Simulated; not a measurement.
# BaMoP2O8, LDA: a self-consistent calculation at fixed positions

Program: an electronic-structure code (development build), plane waves with its own PAW datasets. The cell is strained, with displaced atoms. It was generated, and needn't be a real material.

## Input

Lengths are in Å, energies in eV and positions fractional. Keys for the starting density, mixing and convergence are left out.

```yaml
crystal:
  lattice:
    - [4.073346, 2.610101, -0.035993]
    - [4.049946, -2.573682, 0.021267]
    - [0.658055, 0.087424, -7.845055]
  atoms:
    - { symbol: Ba, position: [0.009238, 0.99957, 0.989974] }
    - { symbol: Mo, position: [0.00821, 0.985551, 0.498968] }
    - { symbol: P, position: [0.655999, 0.619257, 0.704545] }
    - { symbol: P, position: [0.370725, 0.365063, 0.29325] }
    - { symbol: O, position: [0.287336, 0.759614, 0.686601] }
    - { symbol: O, position: [0.236544, 0.728076, 0.306763] }
    - { symbol: O, position: [0.722656, 0.240388, 0.298076] }
    - { symbol: O, position: [0.771477, 0.275487, 0.678909] }
    - { symbol: O, position: [0.781985, 0.754748, 0.554632] }
    - { symbol: O, position: [0.23525, 0.213256, 0.438141] }
    - { symbol: O, position: [0.672635, 0.700473, 0.879647] }
    - { symbol: O, position: [0.313425, 0.319084, 0.102193] }
kpoints:
  mp_grid: { grid: [4, 4, 3], shift: [0.5, 0.5, 0.5] }
magnetization:
  spin_polarized: false
scf:
  occupations: { method: fermi_dirac }
  lower_state_search: "off"
hamiltonian:
  pseudopotentials: { kind: paw }
  xc: lda
basis:
  ecutwfc: 420
```

## Result

- Free energy: -16524.3083 eV per cell, -1377.0257 eV per atom (its zero depends on the PAW datasets)
- Energy extrapolated to zero smearing: -16524.1782 eV per cell
- Valence electrons: 82
- k-points at the start of the run: 24
- Spin: not polarised

Electrons near each atom are the smooth valence density's integral over a sphere (radii in Å: Ba 1.40, Mo 1.40, P 1.39, O 0.95). The spheres may overlap, only waves up to 11 Å⁻¹ are summed, and the values aren't ionic charges.

| Atom | Electrons |
|---|---|
| Ba 1 | 7.32 |
| Mo 2 | 13.54 |
| P 3 | 9.87 |
| P 4 | 9.03 |
| O 5 | 5.83 |
| O 6 | 5.88 |
| O 7 | 5.86 |
| O 8 | 5.95 |
| O 9 | 5.98 |
| O 10 | 5.93 |
| O 11 | 5.90 |
| O 12 | 5.76 |

Long-wave Fourier components of the smooth valence density, as its integral over the cell times exp(-iG·r), in electrons:

| h k l | d, Å | Re | Im |
|---|---|---|---|
| 0 0 1 | 7.842 | -16.9 | 0.27 |
| 1 0 0 | 4.379 | 8.33 | -0.82 |
| 0 1 0 | 4.351 | 8.44 | 1.14 |
| 1 1 0 | 4.047 | 17.2 | -0.91 |
| 1 0 1 | 3.933 | -21.1 | -0.17 |
| 0 0 2 | 3.921 | 4.86 | -0.19 |
| 0 1 1 | 3.850 | -20.3 | -1.40 |
| 0 1 -1 | 3.761 | 5.95 | -1.10 |
| 1 1 1 | 3.728 | 5.18 | 0.04 |
| 1 0 -1 | 3.722 | 4.68 | -0.56 |
| 1 1 -1 | 3.477 | -19.5 | 1.24 |
| 1 0 2 | 3.020 | 13.6 | -1.64 |
| 0 1 2 | 2.953 | 11.2 | 1.98 |
| 1 1 2 | 2.944 | -5.41 | -0.17 |

This state isn't known to be the ground state.
